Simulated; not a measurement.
# Te4Sb4, r2SCAN: a self-consistent calculation at fixed positions

Program: an electronic-structure code (development build), plane waves with its own PAW datasets. The cell is disordered. It was generated, and needn't be a real material.

## Input

Lengths are in Å, energies in eV and positions fractional. Keys for the starting density, mixing and convergence are left out.

```yaml
crystal:
  lattice:
    - [6.446996, -0.878289, -0.036783]
    - [-0.254529, 7.300539, 0.647861]
    - [1.201523, -1.221589, 5.512539]
  atoms:
    - { symbol: Te, position: [0.837748, 0.124487, 0.212789] }
    - { symbol: Te, position: [0.444175, 0.809379, 0.176735] }
    - { symbol: Te, position: [0.51571, 0.393842, 0.539556] }
    - { symbol: Te, position: [0.038835, 0.195821, 0.672726] }
    - { symbol: Sb, position: [0.727894, 0.475237, 0.997614] }
    - { symbol: Sb, position: [0.020097, 0.543997, 0.393909] }
    - { symbol: Sb, position: [0.68199, 0.835037, 0.619518] }
    - { symbol: Sb, position: [0.100592, 0.819506, 0.860343] }
kpoints:
  mp_grid: { grid: [3, 3, 3], shift: [0.5, 0.0, 0.0] }
magnetization:
  spin_polarized: false
scf:
  occupations: { method: fermi_dirac }
  lower_state_search: "off"
hamiltonian:
  pseudopotentials: { kind: paw }
  xc: r2scan
basis:
  ecutwfc: 500
```

## Result

- Free energy: -53973.0093 eV per cell, -6746.6262 eV per atom (its zero depends on the PAW datasets)
- Energy extrapolated to zero smearing: -53972.9341 eV per cell
- Valence electrons: 124
- k-points at the start of the run: 14
- Spin: not polarised

Electrons near each atom are the smooth valence density's integral over a sphere (radii in Å: Te 1.40, Sb 1.40). The spheres may overlap, only waves up to 11 Å⁻¹ are summed, and the values aren't ionic charges.

| Atom | Electrons |
|---|---|
| Te 1 | 13.99 |
| Te 2 | 13.99 |
| Te 3 | 14.00 |
| Te 4 | 14.00 |
| Sb 5 | 12.86 |
| Sb 6 | 12.92 |
| Sb 7 | 12.88 |
| Sb 8 | 12.88 |

Long-wave Fourier components of the smooth valence density, as the integral over the cell of the density times exp(-iG·r), in electrons:

| h k l | d, Å | Re | Im |
|---|---|---|---|
| 0 1 0 | 7.192 | -4.69 | 6.12 |
| 1 0 0 | 6.267 | 9.98 | 20.3 |
| 0 0 1 | 5.591 | -8.68 | 0.70 |
| 1 -1 0 | 5.102 | -2.64 | 8.26 |
| 1 0 1 | 4.695 | 7.40 | 9.88 |
| 0 1 -1 | 4.642 | 6.54 | 8.01 |
| 1 1 0 | 4.421 | 14.5 | -14.6 |
| 1 -1 1 | 4.327 | 0.73 | 13.9 |
| 0 1 1 | 4.217 | 8.52 | 13.7 |
| 1 0 -1 | 3.792 | -3.83 | -6.49 |
| 1 1 1 | 3.628 | 15.2 | -16.4 |
| 0 2 0 | 3.596 | -6.84 | 14.6 |
| 1 -1 -1 | 3.383 | -23.3 | -35.1 |
| 1 -2 0 | 3.333 | -0.90 | 43.0 |

This state isn't known to be the ground state.
